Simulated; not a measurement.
# O4Bi2Al2, HSE06: a self-consistent calculation at fixed positions

Program: an electronic-structure code (development build), plane waves with its own PAW datasets. The cell is a known structure type with other elements put in, then strained and with its atoms displaced. It was generated, and needn't be a real material.

## Input

Lengths are in Å, energies in eV and positions fractional. Keys for the starting density, mixing and convergence are left out.

```yaml
crystal:
  lattice:
    - [2.788299, 4.829158, -0.010439]
    - [-2.77842, 4.823455, -0.007462]
    - [-2.784271, 1.597033, 4.810724]
  atoms:
    - { symbol: O, position: [0.485846, 0.534096, 0.967075] }
    - { symbol: O, position: [0.983944, 0.510121, 0.009592] }
    - { symbol: O, position: [0.506142, 0.970797, 0.060529] }
    - { symbol: O, position: [0.487193, 0.999051, 0.492304] }
    - { symbol: Bi, position: [0.18412, 0.724757, 0.39109] }
    - { symbol: Bi, position: [0.874851, 0.251538, 0.61961] }
    - { symbol: Al, position: [0.344208, 0.248051, 0.137262] }
    - { symbol: Al, position: [0.650698, 0.758053, 0.883786] }
kpoints:
  mp_grid: { grid: [3, 3, 2], shift: [0, 0, 0] }
magnetization:
  spin_polarized: false
scf:
  occupations: { method: methfessel_paxton, width: 0.07 }
hamiltonian:
  pseudopotentials: { kind: paw }
  xc: hse06
basis:
  ecutwfc: 420
```

## Result

The hybrid ran on the mesh above. Its free energy and density were then corrected to a 4×5×4 mesh, by adding the change that a PBE run showed between the two meshes.

- Free energy: -28146.8602 eV per cell, -3518.3575 eV per atom (its zero depends on the PAW datasets)
- Valence electrons: 60
- k-points at the start of the run: 10
- Spin: not polarised

Electrons near each atom are the smooth valence density's integral over a sphere (radii in Å: O 0.95, Bi 1.40, Al 1.40). The spheres may overlap, only waves up to 11 Å⁻¹ are summed, and the values aren't ionic charges.

| Atom | Electrons |
|---|---|
| O 1 | 5.70 |
| O 2 | 6.00 |
| O 3 | 5.85 |
| O 4 | 5.77 |
| Bi 5 | 12.52 |
| Bi 6 | 12.54 |
| Al 7 | 5.03 |
| Al 8 | 4.81 |

Long-wave Fourier components of the smooth valence density, as its integral over the cell times exp(-iG·r), in electrons:

| h k l | d, Å | Re | Im |
|---|---|---|---|
| 0 0 1 | 4.812 | -4.31 | -1.09 |
| 1 1 0 | 4.582 | 3.68 | -4.01 |
| 1 0 0 | 4.574 | -0.40 | -2.41 |
| 0 1 1 | 4.569 | 2.76 | 0.12 |
| 1 0 -1 | 4.017 | 2.95 | -0.48 |
| 0 1 0 | 4.009 | -1.61 | 2.27 |
| 1 1 1 | 4.005 | -3.67 | 3.00 |
| 1 1 -1 | 2.896 | -15.5 | -2.94 |
| 0 1 2 | 2.887 | -16.4 | -2.06 |
| 1 0 1 | 2.887 | -14.2 | 4.51 |
| 2 1 0 | 2.788 | 13.6 | -3.26 |
| 1 -1 -1 | 2.783 | 14.2 | -4.27 |
| 1 2 1 | 2.783 | 14.9 | 0.03 |
| 1 0 -2 | 2.481 | -15.8 | 0.74 |

This state isn't known to be the ground state.
